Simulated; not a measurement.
# Cs2InAgCl6, r2SCAN: a self-consistent calculation at fixed positions

Program: an electronic-structure code (development build), plane waves with its own PAW datasets. The cell matches entry 1546186 of the Crystallography Open Database, at 1.022 times its volume per atom.

## Input

Lengths are in Å, energies in eV and positions fractional. Keys for the starting density, mixing and convergence are left out.

```yaml
crystal:
  lattice:
    - [0.0, 5.272603, 5.272603]
    - [5.272603, 0.0, 5.272603]
    - [5.272603, 5.272603, 0.0]
  atoms:
    - { symbol: Cs, position: [0.25, 0.25, 0.25] }
    - { symbol: Cs, position: [0.75, 0.75, 0.75] }
    - { symbol: In, position: [0.0, 0.0, 0.0] }
    - { symbol: Ag, position: [0.5, 0.5, 0.5] }
    - { symbol: Cl, position: [0.76021, 0.23979, 0.23979] }
    - { symbol: Cl, position: [0.23979, 0.76021, 0.23979] }
    - { symbol: Cl, position: [0.23979, 0.76021, 0.76021] }
    - { symbol: Cl, position: [0.76021, 0.23979, 0.76021] }
    - { symbol: Cl, position: [0.23979, 0.23979, 0.76021] }
    - { symbol: Cl, position: [0.76021, 0.76021, 0.23979] }
kpoints:
  mp_grid: { grid: [3, 3, 3], shift: [0.0, 0.0, 0.0] }
magnetization:
  spin_polarized: false
scf:
  occupations: { method: gaussian, width: 0.0146 }
  lower_state_search: "off"
hamiltonian:
  pseudopotentials: { kind: paw }
  xc: r2scan
basis:
  ecutwfc: 500
```

## Result

- Free energy: -31105.5674 eV per cell, -3110.5567 eV per atom (its zero depends on the PAW datasets)
- Energy extrapolated to zero smearing: -31105.5674 eV per cell
- Valence electrons: 92
- k-points at the start of the run: 4
- Spin: not polarised

Electrons near each atom are the smooth valence density's integral over a sphere (radii in Å: Cs 1.40, In 1.40, Ag 1.40, Cl 1.28). The spheres may overlap, only waves up to 11 Å⁻¹ are summed, and the values aren't ionic charges.

| Atom | Electrons |
|---|---|
| Cs 1 | 6.67 |
| Cs 2 | 6.67 |
| In 3 | 11.33 |
| Ag 4 | 17.84 |
| Cl 5 | 6.24 |
| Cl 6 | 6.24 |
| Cl 7 | 6.24 |
| Cl 8 | 6.24 |
| Cl 9 | 6.24 |
| Cl 10 | 6.24 |

Long-wave Fourier components of the smooth valence density, as its integral over the cell times exp(-iG·r), in electrons:

| h k l | d, Å | Re | Im |
|---|---|---|---|
| 0 1 0 | 6.088 | -3.72 | 0.00 |
| 1 0 0 | 6.088 | -3.72 | 0.00 |
| 1 1 1 | 6.088 | -3.72 | 0.00 |
| 0 0 1 | 6.088 | -3.72 | 0.00 |
| 0 1 1 | 5.273 | 26.1 | 0.00 |
| 1 0 1 | 5.273 | 26.1 | 0.00 |
| 1 1 0 | 5.273 | 26.1 | 0.00 |
| 1 -1 0 | 3.728 | 22.6 | 0.00 |
| 1 2 1 | 3.728 | 22.6 | 0.00 |
| 2 1 1 | 3.728 | 22.6 | 0.00 |
| 0 1 -1 | 3.728 | 22.6 | 0.00 |
| 1 0 -1 | 3.728 | 22.6 | 0.00 |
| 1 1 2 | 3.728 | 22.6 | 0.00 |
| 0 2 1 | 3.179 | -5.85 | 0.00 |

This state isn't known to be the ground state.
